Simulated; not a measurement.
# Rh2O10Ge2Ta2, PBEsol: a self-consistent calculation at fixed positions

Program: an electronic-structure code (development build), plane waves with its own PAW datasets. The cell is disordered. It was generated, and needn't be a real material.

## Input

Lengths are in Å, energies in eV and positions fractional. Keys for the starting density, mixing and convergence are left out.

```yaml
crystal:
  lattice:
    - [4.810297, 0.635855, -0.083472]
    - [-0.531727, 6.926717, -0.264455]
    - [-0.450266, -0.428715, 6.263768]
  atoms:
    - { symbol: Rh, position: [0.319091, 0.488148, 0.469182] }
    - { symbol: Rh, position: [0.277696, 0.102409, 0.247923] }
    - { symbol: O, position: [0.946948, 0.506407, 0.703912] }
    - { symbol: O, position: [0.614059, 0.164696, 0.015586] }
    - { symbol: Ge, position: [0.822126, 0.671243, 0.3067] }
    - { symbol: Ge, position: [0.256084, 0.278692, 0.808347] }
    - { symbol: O, position: [0.793838, 0.107802, 0.284309] }
    - { symbol: O, position: [0.930227, 0.299076, 0.493453] }
    - { symbol: O, position: [0.620157, 0.649994, 0.741851] }
    - { symbol: O, position: [0.120805, 0.992665, 0.889427] }
    - { symbol: Ta, position: [0.670135, 0.994206, 0.638781] }
    - { symbol: Ta, position: [0.288388, 0.670418, 0.038582] }
    - { symbol: O, position: [0.078467, 0.744487, 0.663057] }
    - { symbol: O, position: [0.780817, 0.798155, 0.978758] }
    - { symbol: O, position: [0.94339, 0.291164, 0.045727] }
    - { symbol: O, position: [0.616775, 0.394685, 0.193515] }
kpoints:
  mp_grid: { grid: [4, 3, 3], shift: [0.0, 0.5, 0.5] }
magnetization:
  spin_polarized: false
scf:
  occupations: { method: fermi_dirac, width: 0.0125 }
  lower_state_search: "off"
hamiltonian:
  pseudopotentials: { kind: paw }
  xc: pbesol
basis:
  ecutwfc: 420
```

## Result

- Free energy: -46370.2559 eV per cell, -2898.1410 eV per atom (its zero depends on the PAW datasets)
- Energy extrapolated to zero smearing: -46370.2528 eV per cell
- Valence electrons: 148
- k-points at the start of the run: 19
- Spin: not polarised

Electrons near each atom are the smooth valence density's integral over a sphere (radii in Å: Rh 1.40, O 0.95, Ge 1.40, Ta 1.40). The spheres may overlap, only waves up to 11 Å⁻¹ are summed, and the values aren't ionic charges.

| Atom | Electrons |
|---|---|
| Rh 1 | 15.88 |
| Rh 2 | 15.76 |
| O 3 | 5.36 |
| O 4 | 5.38 |
| Ge 5 | 12.63 |
| Ge 6 | 12.78 |
| O 7 | 5.33 |
| O 8 | 5.33 |
| O 9 | 5.35 |
| O 10 | 5.39 |
| Ta 11 | 10.47 |
| Ta 12 | 10.52 |
| O 13 | 5.36 |
| O 14 | 5.37 |
| O 15 | 5.34 |
| O 16 | 5.36 |

Long-wave Fourier components of the smooth valence density, as its integral over the cell times exp(-iG·r), in electrons:

| h k l | d, Å | Re | Im |
|---|---|---|---|
| 0 1 0 | 6.910 | -7.77 | -8.19 |
| 0 0 1 | 6.236 | 0.14 | -5.57 |
| 0 1 -1 | 4.866 | 17.1 | -0.13 |
| 1 0 0 | 4.825 | 3.50 | -7.95 |
| 0 1 1 | 4.424 | 7.93 | -3.45 |
| 1 1 0 | 4.044 | -15.4 | 9.28 |
| 1 0 -1 | 3.998 | -5.15 | -6.70 |
| 1 -1 0 | 3.873 | 13.5 | 2.83 |
| 1 0 1 | 3.657 | 3.76 | 1.33 |
| 1 1 -1 | 3.620 | 13.6 | -3.90 |
| 0 2 0 | 3.455 | -5.42 | -21.1 |
| 1 -1 -1 | 3.321 | 12.9 | -9.03 |
| 1 -1 1 | 3.260 | -14.3 | -9.19 |
| 1 1 1 | 3.204 | -2.05 | -15.1 |

This state isn't known to be the ground state.
